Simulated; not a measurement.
# Rh2Bi4, PBE with spin-orbit coupling: a self-consistent calculation at fixed positions

Program: an electronic-structure code (development build), plane waves with its own PAW datasets. The cell is a known structure type with other elements put in, at an estimated volume. It was generated, and needn't be a real material.

## Input

Lengths are in Å, energies in eV and positions fractional. Keys for the starting density, mixing and convergence are left out.

```yaml
crystal:
  lattice:
    - [-3.3986932, 3.3986932, 2.89322098]
    - [3.3986932, -3.3986932, 2.89322098]
    - [3.3986932, 3.3986932, -2.89322098]
  atoms:
    - { symbol: Rh, position: [0.25, 0.25, 0.0], spin: 1, spin_axis: [0.60582, 0.60582, -0.51572] }
    - { symbol: Rh, position: [0.75, 0.75, 0.0], spin: 1, spin_axis: [0.60582, 0.60582, -0.51572] }
    - { symbol: Bi, position: [0.6636, 0.1636, 0.8272] }
    - { symbol: Bi, position: [0.1636, 0.3364, 0.5] }
    - { symbol: Bi, position: [0.3364, 0.8364, 0.1728] }
    - { symbol: Bi, position: [0.8364, 0.6636, 0.5] }
kpoints:
  mp_grid: { grid: [4, 4, 4], shift: [0.5, 0.5, 0.5] }
magnetization:
  noncollinear: true
  spin_orbit: true
scf:
  occupations: { method: fermi_dirac }
hamiltonian:
  pseudopotentials: { kind: paw_fr }
  xc: pbe
basis:
  ecutwfc: 420
```

## Result

- Free energy: -62562.9862 eV per cell, -10427.1644 eV per atom (its zero depends on the PAW datasets)
- Energy extrapolated to zero smearing: -62562.9219 eV per cell
- Valence electrons: 94
- k-points at the start of the run: 20
- Spin: spinor wavefunctions, with every site's spin moment under 0.01 μB

Electrons near each atom are the smooth valence density's integral over a sphere (radii in Å: Rh 1.40, Bi 1.40). The spheres may overlap, only waves up to 11 Å⁻¹ are summed, and the values aren't ionic charges.

| Atom | Electrons |
|---|---|
| Rh 1 | 16.24 |
| Rh 2 | 16.24 |
| Bi 3 | 12.91 |
| Bi 4 | 12.91 |
| Bi 5 | 12.91 |
| Bi 6 | 12.91 |

Long-wave Fourier components of the smooth valence density, as its integral over the cell times exp(-iG·r), in electrons:

| h k l | d, Å | Re | Im |
|---|---|---|---|
| 0 0 1 | 4.806 | 16.1 | 0.00 |
| 1 -1 0 | 4.806 | 16.1 | 0.00 |
| 1 -1 1 | 3.399 | 7.02 | 0.00 |
| 1 -1 -1 | 3.399 | 7.02 | 0.00 |
| 1 1 -1 | 2.893 | 9.52 | 0.00 |
| 0 1 -2 | 2.691 | -21.1 | 0.00 |
| 1 0 1 | 2.691 | -21.1 | 0.00 |
| 0 1 1 | 2.691 | 21.1 | 0.00 |
| 1 0 -2 | 2.691 | 21.1 | 0.00 |
| 1 -2 0 | 2.691 | -21.1 | 0.00 |
| 1 -2 1 | 2.691 | 21.1 | 0.00 |
| 2 -1 0 | 2.691 | 21.1 | 0.00 |
| 2 -1 -1 | 2.691 | -21.1 | 0.00 |
| 1 1 0 | 2.479 | -24.5 | 0.00 |

This state isn't known to be the ground state.
